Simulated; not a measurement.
# BrSr, r2SCAN: a self-consistent calculation at fixed positions

Program: an electronic-structure code (development build), plane waves with its own PAW datasets. The cell is a known structure type with other elements put in, at an estimated volume. It was generated, and needn't be a real material.

## Input

Lengths are in Å, energies in eV and positions fractional. Keys for the starting density, mixing and convergence are left out.

```yaml
crystal:
  lattice:
    - [0.0, 3.214693, 3.214693]
    - [3.214693, 0.0, 3.214693]
    - [3.214693, 3.214693, 0.0]
  atoms:
    - { symbol: Br, position: [0.0, 0.0, 0.0] }
    - { symbol: Sr, position: [0.5, 0.5, 0.5] }
kpoints:
  mp_grid: { grid: [5, 5, 5], shift: [0.0, 0.0, 0.0] }
magnetization:
  spin_polarized: false
scf:
  occupations: { method: fermi_dirac }
  lower_state_search: "off"
hamiltonian:
  pseudopotentials: { kind: paw }
  xc: r2scan
basis:
  ecutwfc: 500
```

## Result

- Free energy: -6351.0056 eV per cell, -3175.5028 eV per atom (its zero depends on the PAW datasets)
- Energy extrapolated to zero smearing: -6350.9850 eV per cell
- Valence electrons: 17
- k-points at the start of the run: 10
- Spin: not polarised

Electrons near each atom are the smooth valence density's integral over a sphere (radii in Å: Br 1.40, Sr 1.40). The spheres may overlap, only waves up to 11 Å⁻¹ are summed, and the values aren't ionic charges.

| Atom | Electrons |
|---|---|
| Br 1 | 6.13 |
| Sr 2 | 8.03 |

Long-wave Fourier components of the smooth valence density, as its integral over the cell times exp(-iG·r), in electrons:

| h k l | d, Å | Re | Im |
|---|---|---|---|
| 0 1 0 | 3.712 | -1.77 | 0.00 |
| 1 0 0 | 3.712 | -1.77 | 0.00 |
| 0 0 1 | 3.712 | -1.77 | 0.00 |
| 1 1 1 | 3.712 | -1.77 | 0.00 |
| 1 1 0 | 3.215 | 8.17 | 0.00 |
| 0 1 1 | 3.215 | 8.17 | 0.00 |
| 1 0 1 | 3.215 | 8.17 | 0.00 |
| 0 1 -1 | 2.273 | 4.45 | 0.00 |
| 1 0 -1 | 2.273 | 4.45 | 0.00 |
| 1 2 1 | 2.273 | 4.45 | 0.00 |
| 1 -1 0 | 2.273 | 4.45 | 0.00 |
| 2 1 1 | 2.273 | 4.45 | 0.00 |
| 1 1 2 | 2.273 | 4.45 | 0.00 |
| 0 2 1 | 1.938 | -1.55 | 0.00 |

This state isn't known to be the ground state.
